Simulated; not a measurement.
# Sb4Ru2, r2SCAN: a self-consistent calculation at fixed positions

Program: an electronic-structure code (development build), plane waves with its own PAW datasets. The cell is a known structure type with other elements put in, at an estimated volume. It was generated, and needn't be a real material.

## Input

Lengths are in Å, energies in eV and positions fractional. Keys for the starting density, mixing and convergence are left out.

```yaml
crystal:
  lattice:
    - [5.98262698, 0.0, 0.0]
    - [0.0, 6.73247931, 0.0]
    - [0.0, 0.0, 3.23418113]
  atoms:
    - { symbol: Sb, position: [0.18, 0.36, 0.0] }
    - { symbol: Sb, position: [0.82, 0.64, 0.0] }
    - { symbol: Sb, position: [0.68, 0.14, 0.5] }
    - { symbol: Sb, position: [0.32, 0.86, 0.5] }
    - { symbol: Ru, position: [0.0, 0.0, 0.0] }
    - { symbol: Ru, position: [0.5, 0.5, 0.5] }
kpoints:
  mp_grid: { grid: [3, 3, 6], shift: [0.5, 0.0, 0.0] }
magnetization:
  spin_polarized: false
scf:
  occupations: { method: fermi_dirac }
  lower_state_search: "off"
hamiltonian:
  pseudopotentials: { kind: paw }
  xc: r2scan
basis:
  ecutwfc: 500
```

## Result

- Free energy: -37779.6128 eV per cell, -6296.6021 eV per atom (its zero depends on the PAW datasets)
- Energy extrapolated to zero smearing: -37779.6062 eV per cell
- Valence electrons: 92
- k-points at the start of the run: 16
- Spin: not polarised

Electrons near each atom are the smooth valence density's integral over a sphere (radii in Å: Sb 1.40, Ru 1.40). The spheres may overlap, only waves up to 11 Å⁻¹ are summed, and the values aren't ionic charges.

| Atom | Electrons |
|---|---|
| Sb 1 | 13.21 |
| Sb 2 | 13.21 |
| Sb 3 | 13.21 |
| Sb 4 | 13.21 |
| Ru 5 | 15.26 |
| Ru 6 | 15.26 |

Long-wave Fourier components of the smooth valence density, as its integral over the cell times exp(-iG·r), in electrons:

| h k l | d, Å | Re | Im |
|---|---|---|---|
| 1 1 0 | 4.472 | 12.9 | 0.00 |
| 1 -1 0 | 4.472 | 12.9 | 0.00 |
| 0 2 0 | 3.366 | 14.0 | 0.00 |
| 2 0 0 | 2.991 | -3.26 | 0.00 |
| 1 2 0 | 2.934 | 30.7 | 0.00 |
| 1 -2 0 | 2.934 | -30.7 | 0.00 |
| 0 1 1 | 2.915 | -3.21 | 0.00 |
| 0 1 -1 | 2.915 | -3.21 | 0.00 |
| 1 0 1 | 2.845 | 33.1 | 0.00 |
| 1 0 -1 | 2.845 | 33.1 | 0.00 |
| 2 1 0 | 2.734 | -19.4 | 0.00 |
| 2 -1 0 | 2.734 | 19.4 | 0.00 |
| 1 1 1 | 2.621 | -21.9 | 0.00 |
| 1 1 -1 | 2.621 | -21.9 | 0.00 |

This state isn't known to be the ground state.
